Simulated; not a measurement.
# Hg4O4, a composed functional: a self-consistent calculation at fixed positions

Program: an electronic-structure code (development build), plane waves with its own PAW datasets. The cell is strained, with displaced atoms. It was generated, and needn't be a real material.

## Input

Lengths are in Å, energies in eV and positions fractional. Keys for the starting density, mixing and convergence are left out.

```yaml
crystal:
  lattice:
    - [6.56058, -0.003411, -0.004364]
    - [-0.002848, 5.487929, -5.6e-05]
    - [-0.002324, -3.5e-05, 3.493417]
  atoms:
    - { symbol: Hg, position: [0.098108, 0.259997, 0.267177] }
    - { symbol: Hg, position: [0.397603, 0.760829, 0.720253] }
    - { symbol: Hg, position: [0.621759, 0.256897, 0.24208] }
    - { symbol: Hg, position: [0.899263, 0.739928, 0.760675] }
    - { symbol: O, position: [0.352555, 0.256295, 0.602186] }
    - { symbol: O, position: [0.120512, 0.765474, 0.083203] }
    - { symbol: O, position: [0.875577, 0.256795, 0.888653] }
    - { symbol: O, position: [0.641576, 0.744058, 0.406938] }
kpoints:
  mp_grid: { grid: [2, 2, 4], shift: [0, 0, 0] }
magnetization:
  spin_polarized: false
scf:
  occupations: { method: fermi_dirac }
hamiltonian:
  pseudopotentials: { kind: paw }
  xc:
    exchange: pbe
    correlation: pbe
    exx: { coeff: 0.325, omega: 0.32 }
basis:
  ecutwfc: 420
```

## Result

The hybrid ran on the mesh above. Its free energy and density were then corrected to a 3×4×5 mesh, by adding the change that a PBE run showed between the two meshes.

- Free energy: -57529.9320 eV per cell, -7191.2415 eV per atom (its zero depends on the PAW datasets)
- Valence electrons: 104
- k-points at the start of the run: 12
- Spin: not polarised

Electrons near each atom are the smooth valence density's integral over a sphere (radii in Å: Hg 1.40, O 0.95). The spheres may overlap, only waves up to 11 Å⁻¹ are summed, and the values aren't ionic charges.

| Atom | Electrons |
|---|---|
| Hg 1 | 18.77 |
| Hg 2 | 18.66 |
| Hg 3 | 18.54 |
| Hg 4 | 18.94 |
| O 5 | 5.60 |
| O 6 | 5.71 |
| O 7 | 5.67 |
| O 8 | 5.67 |

Long-wave Fourier components of the smooth valence density, as its integral over the cell times exp(-iG·r), in electrons:

| h k l | d, Å | Re | Im |
|---|---|---|---|
| 1 0 0 | 6.561 | 2.99 | 1.83 |
| 0 1 0 | 5.488 | -1.85 | -0.05 |
| 1 -1 0 | 4.212 | -2.35 | -0.19 |
| 1 1 0 | 4.207 | -0.58 | -2.99 |
| 0 0 1 | 3.493 | -2.47 | 0.76 |
| 2 0 0 | 3.280 | 10.7 | -0.47 |
| 1 0 -1 | 3.085 | 8.93 | 3.43 |
| 1 0 1 | 3.082 | 12.9 | 2.30 |
| 0 1 -1 | 2.947 | 38.9 | -1.45 |
| 0 1 1 | 2.947 | -38.2 | 0.54 |
| 2 -1 0 | 2.817 | 28.4 | -2.30 |
| 2 1 0 | 2.814 | -28.8 | 3.63 |
| 0 2 0 | 2.744 | -62.3 | 3.73 |
| 1 -1 -1 | 2.690 | -10.6 | -4.47 |

This state isn't known to be the ground state.
